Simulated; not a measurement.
# Ba2O6NH3, r2SCAN: a self-consistent calculation at fixed positions

Program: an electronic-structure code (development build), plane waves with its own PAW datasets. The cell is strained, with displaced atoms. It was generated, and needn't be a real material.

## Input

Lengths are in Å, energies in eV and positions fractional. Keys for the starting density, mixing and convergence are left out.

```yaml
crystal:
  lattice:
    - [3.318836, 5.820446, -0.063433]
    - [-3.448333, 5.895211, -0.002318]
    - [-0.033648, -0.020901, 3.803477]
  atoms:
    - { symbol: Ba, position: [0.334505, 0.3283, 0.99296] }
    - { symbol: Ba, position: [0.664235, 0.670851, 0.0121] }
    - { symbol: O, position: [0.179258, 0.996347, 0.005127] }
    - { symbol: O, position: [0.004673, 0.819253, 0.989508] }
    - { symbol: O, position: [0.818196, 0.17255, 0.997542] }
    - { symbol: "N", position: [0.996393, 0.003191, 0.970582] }
    - { symbol: O, position: [0.444186, 0.55924, 0.508359] }
    - { symbol: O, position: [0.541933, 0.011583, 0.489278] }
    - { symbol: O, position: [0.985546, 0.460968, 0.47363] }
    - { symbol: H, position: [0.304364, 0.68175, 0.528024] }
    - { symbol: H, position: [0.689847, 0.00975, 0.514689] }
    - { symbol: H, position: [0.994318, 0.310138, 0.505606] }
kpoints:
  mp_grid: { grid: [3, 3, 5], shift: [0.5, 0.0, 0.0] }
magnetization:
  spin_polarized: false
scf:
  occupations: { method: methfessel_paxton, width: 0.0216 }
  lower_state_search: "off"
hamiltonian:
  pseudopotentials: { kind: paw }
  xc: r2scan
basis:
  ecutwfc: 500
```

## Result

- Free energy: -15776.6124 eV per cell, -1314.7177 eV per atom (its zero depends on the PAW datasets)
- Energy extrapolated to zero smearing: -15776.6124 eV per cell
- Valence electrons: 64
- k-points at the start of the run: 23
- Spin: not polarised

Electrons near each atom are the smooth valence density's integral over a sphere (radii in Å: Ba 1.40, O 0.95, N 1.02, H 0.66). The spheres may overlap, only waves up to 11 Å⁻¹ are summed, and the values aren't ionic charges.

| Atom | Electrons |
|---|---|
| Ba 1 | 7.39 |
| Ba 2 | 7.40 |
| O 3 | 6.13 |
| O 4 | 6.08 |
| O 5 | 6.18 |
| N 6 | 7.29 |
| O 7 | 5.93 |
| O 8 | 5.84 |
| O 9 | 5.82 |
| H 10 | 1.28 |
| H 11 | 1.02 |
| H 12 | 0.97 |

Long-wave Fourier components of the smooth valence density, as its integral over the cell times exp(-iG·r), in electrons:

| h k l | d, Å | Re | Im |
|---|---|---|---|
| 0 1 0 | 5.915 | 2.75 | 0.42 |
| 1 1 0 | 5.856 | 2.46 | 0.25 |
| 1 0 0 | 5.803 | 2.06 | -0.02 |
| 0 0 1 | 3.803 | 11.0 | 0.00 |
| 1 2 0 | 3.415 | 7.55 | 3.57 |
| 1 -1 0 | 3.383 | 5.59 | 1.64 |
| 2 1 0 | 3.349 | 6.62 | -2.90 |
| 0 1 1 | 3.214 | 12.1 | 0.77 |
| 1 0 -1 | 3.212 | 11.5 | -0.23 |
| 1 1 -1 | 3.206 | 12.8 | -1.85 |
| 0 1 -1 | 3.184 | 12.5 | -0.90 |
| 1 1 1 | 3.173 | 10.8 | 2.40 |
| 1 0 1 | 3.150 | 12.3 | 0.04 |
| 0 2 0 | 2.958 | 9.77 | -1.90 |

This state isn't known to be the ground state.
